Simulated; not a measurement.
# Ga4Os2, PBE: a self-consistent calculation at fixed positions

Program: an electronic-structure code (development build), plane waves with its own PAW datasets. The cell is a known structure type with other elements put in, then strained and with its atoms displaced. It was generated, and needn't be a real material.

## Input

Lengths are in Å, energies in eV and positions fractional. Keys for the starting density, mixing and convergence are left out.

```yaml
crystal:
  lattice:
    - [5.259614, 0.004507, 0.043375]
    - [0.005072, 5.94798, 0.048853]
    - [0.023448, 0.023468, 2.852965]
  atoms:
    - { symbol: Ga, position: [0.154974, 0.350126, 0.051396] }
    - { symbol: Ga, position: [0.810451, 0.64475, 0.005428] }
    - { symbol: Ga, position: [0.657022, 0.118285, 0.528861] }
    - { symbol: Ga, position: [0.318684, 0.852669, 0.471014] }
    - { symbol: Os, position: [0.014099, 0.984915, 0.03747] }
    - { symbol: Os, position: [0.512698, 0.490563, 0.497764] }
kpoints:
  mp_grid: { grid: [4, 3, 6], shift: [0.5, 0.0, 0.0] }
magnetization:
  spin_polarized: false
scf:
  occupations: { method: fermi_dirac }
  lower_state_search: "off"
hamiltonian:
  pseudopotentials: { kind: paw }
  xc: pbe
basis:
  ecutwfc: 420
```

## Result

- Free energy: -37896.2211 eV per cell, -6316.0369 eV per atom (its zero depends on the PAW datasets)
- Energy extrapolated to zero smearing: -37896.1624 eV per cell
- Valence electrons: 84
- k-points at the start of the run: 36
- Spin: not polarised

Electrons near each atom are the smooth valence density's integral over a sphere (radii in Å: Ga 1.40, Os 1.40). The spheres may overlap, only waves up to 11 Å⁻¹ are summed, and the values aren't ionic charges.

| Atom | Electrons |
|---|---|
| Ga 1 | 12.49 |
| Ga 2 | 12.90 |
| Ga 3 | 12.51 |
| Ga 4 | 12.92 |
| Os 5 | 15.54 |
| Os 6 | 15.38 |

Long-wave Fourier components of the smooth valence density, as its integral over the cell times exp(-iG·r), in electrons:

| h k l | d, Å | Re | Im |
|---|---|---|---|
| 0 1 0 | 5.947 | 1.54 | 1.71 |
| 1 0 0 | 5.259 | -0.42 | 0.20 |
| 1 1 0 | 3.943 | 9.29 | -1.62 |
| 1 -1 0 | 3.937 | 11.3 | -2.61 |
| 0 2 0 | 2.974 | 11.1 | 2.29 |
| 0 0 1 | 2.852 | -0.40 | -5.31 |
| 2 0 0 | 2.630 | -2.52 | -6.03 |
| 1 2 0 | 2.590 | 26.5 | 6.08 |
| 0 1 1 | 2.588 | -5.04 | 0.58 |
| 1 -2 0 | 2.587 | -30.0 | -0.42 |
| 0 1 -1 | 2.556 | -6.09 | 0.09 |
| 1 0 1 | 2.525 | 25.2 | -2.86 |
| 1 0 -1 | 2.490 | 34.0 | 3.88 |
| 2 1 0 | 2.406 | -20.1 | -4.85 |

This state isn't known to be the ground state.
